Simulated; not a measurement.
# Cr2O6Cs2, r2SCAN +U: a self-consistent calculation at fixed positions

Program: an electronic-structure code (development build), plane waves with its own PAW datasets. The cell is a known structure type with other elements put in, at an estimated volume. It was generated, and needn't be a real material.

## Input

Lengths are in Å, energies in eV and positions fractional. Keys for the starting density, mixing and convergence are left out.

```yaml
crystal:
  lattice:
    - [0.0, 3.80097472, 3.80097472]
    - [3.80097472, 0.0, 3.80097472]
    - [3.80097472, 3.80097472, 0.0]
  atoms:
    - { symbol: Cr, position: [0.0, 0.0, 0.0], spin: 1.0 }
    - { symbol: Cr, position: [0.5, 0.5, 0.5], spin: 1.0 }
    - { symbol: O, position: [0.75, 0.25, 0.25] }
    - { symbol: O, position: [0.25, 0.75, 0.75] }
    - { symbol: O, position: [0.25, 0.75, 0.25] }
    - { symbol: O, position: [0.75, 0.25, 0.75] }
    - { symbol: O, position: [0.25, 0.25, 0.75] }
    - { symbol: O, position: [0.75, 0.75, 0.25] }
    - { symbol: Cs, position: [0.25, 0.25, 0.25] }
    - { symbol: Cs, position: [0.75, 0.75, 0.75] }
kpoints:
  mp_grid: { grid: [4, 4, 4], shift: [0.0, 0.0, 0.0] }
magnetization:
  spin_polarized: true
scf:
  occupations: { method: fermi_dirac }
hamiltonian:
  pseudopotentials: { kind: paw }
  xc: r2scan
  hubbard:
    projectors: all-electron-ortho-atomic
    sites: [{ species: Cr, l: d, u_eff: 1.67 }]
basis:
  ecutwfc: 500
```

## Result

- Free energy: -21543.3826 eV per cell, -2154.3383 eV per atom (its zero depends on the PAW datasets)
- Energy extrapolated to zero smearing: -21543.3053 eV per cell
- Valence electrons: 82
- k-points at the start of the run: 8
- Spin: collinear
- Total spin moment of the cell: about 2.0 μB

Electrons near each atom are the smooth valence density's integral over a sphere (radii in Å: Cr 1.40, O 0.95, Cs 1.40). The spheres may overlap, only waves up to 11 Å⁻¹ are summed, and the values aren't ionic charges. The spin moments are the program's own, from other spheres that don't overlap.

| Atom | Electrons | Spin moment, μB |
|---|---|---|
| Cr 1 | 14.71 | 1.75 |
| Cr 2 | 14.71 | 1.75 |
| O 3 | 5.73 | -0.29 |
| O 4 | 5.73 | -0.29 |
| O 5 | 5.73 | -0.29 |
| O 6 | 5.73 | -0.29 |
| O 7 | 5.73 | -0.29 |
| O 8 | 5.73 | -0.29 |
| Cs 9 | 6.90 | -0.18 |
| Cs 10 | 6.90 | -0.18 |

Long-wave Fourier components of the smooth valence density, as its integral over the cell times exp(-iG·r), in electrons:

| h k l | d, Å | Re | Im |
|---|---|---|---|
| 0 1 1 | 3.801 | 22.0 | 0.00 |
| 1 0 1 | 3.801 | 22.0 | 0.00 |
| 1 1 0 | 3.801 | 22.0 | 0.00 |
| 1 2 1 | 2.688 | 13.3 | 0.00 |
| 2 1 1 | 2.688 | 13.3 | 0.00 |
| 0 1 -1 | 2.688 | 13.3 | 0.00 |
| 1 0 -1 | 2.688 | 13.3 | 0.00 |
| 1 1 2 | 2.688 | 13.3 | 0.00 |
| 1 -1 0 | 2.688 | 13.3 | 0.00 |
| 0 2 0 | 2.195 | -8.26 | 0.00 |
| 2 0 0 | 2.195 | -8.26 | 0.00 |
| 2 2 2 | 2.195 | -8.26 | 0.00 |
| 0 0 2 | 2.195 | -8.26 | 0.00 |
| 0 2 2 | 1.901 | 30.0 | 0.00 |

This state isn't known to be the ground state.
